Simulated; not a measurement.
# ScPt, r2SCAN: a self-consistent calculation at fixed positions

Program: an electronic-structure code (development build), plane waves with its own PAW datasets. The cell is a known structure type with other elements put in, at an estimated volume. It was generated, and needn't be a real material.

## Input

Lengths are in Å, energies in eV and positions fractional. Keys for the starting density, mixing and convergence are left out.

```yaml
crystal:
  lattice:
    - [0.0, 2.363629, 2.363629]
    - [2.363629, 0.0, 2.363629]
    - [2.363629, 2.363629, 0.0]
  atoms:
    - { symbol: Sc, position: [0.0, 0.0, 0.0] }
    - { symbol: Pt, position: [0.5, 0.5, 0.5] }
kpoints:
  mp_grid: { grid: [7, 7, 7], shift: [0.0, 0.0, 0.0] }
magnetization:
  spin_polarized: false
scf:
  occupations: { method: fermi_dirac }
  lower_state_search: "off"
hamiltonian:
  pseudopotentials: { kind: paw }
  xc: r2scan
basis:
  ecutwfc: 500
```

## Result

- Free energy: -14676.3060 eV per cell, -7338.1530 eV per atom (its zero depends on the PAW datasets)
- Energy extrapolated to zero smearing: -14676.2888 eV per cell
- Valence electrons: 29
- k-points at the start of the run: 20
- Spin: not polarised

Electrons near each atom are the smooth valence density's integral over a sphere (radii in Å: Sc 1.40, Pt 1.40). The spheres may overlap, only waves up to 11 Å⁻¹ are summed, and the values aren't ionic charges.

| Atom | Electrons |
|---|---|
| Sc 1 | 11.05 |
| Pt 2 | 17.84 |

Long-wave Fourier components of the smooth valence density, as the integral over the cell of the density times exp(-iG·r), in electrons:

| h k l | d, Å | Re | Im |
|---|---|---|---|
| 0 0 1 | 2.729 | -4.05 | 0.00 |
| 0 1 0 | 2.729 | -4.05 | 0.00 |
| 1 0 0 | 2.729 | -4.05 | 0.00 |
| 1 1 1 | 2.729 | -4.05 | 0.00 |
| 0 1 1 | 2.364 | 13.4 | 0.00 |
| 1 0 1 | 2.364 | 13.4 | 0.00 |
| 1 1 0 | 2.364 | 13.4 | 0.00 |
| 0 1 -1 | 1.671 | 7.44 | 0.00 |
| 1 0 -1 | 1.671 | 7.44 | 0.00 |
| 1 1 2 | 1.671 | 7.44 | 0.00 |
| 1 2 1 | 1.671 | 7.44 | 0.00 |
| 1 -1 0 | 1.671 | 7.44 | 0.00 |
| 2 1 1 | 1.671 | 7.44 | 0.00 |
| 0 1 2 | 1.425 | -0.73 | 0.00 |

This state isn't known to be the ground state.
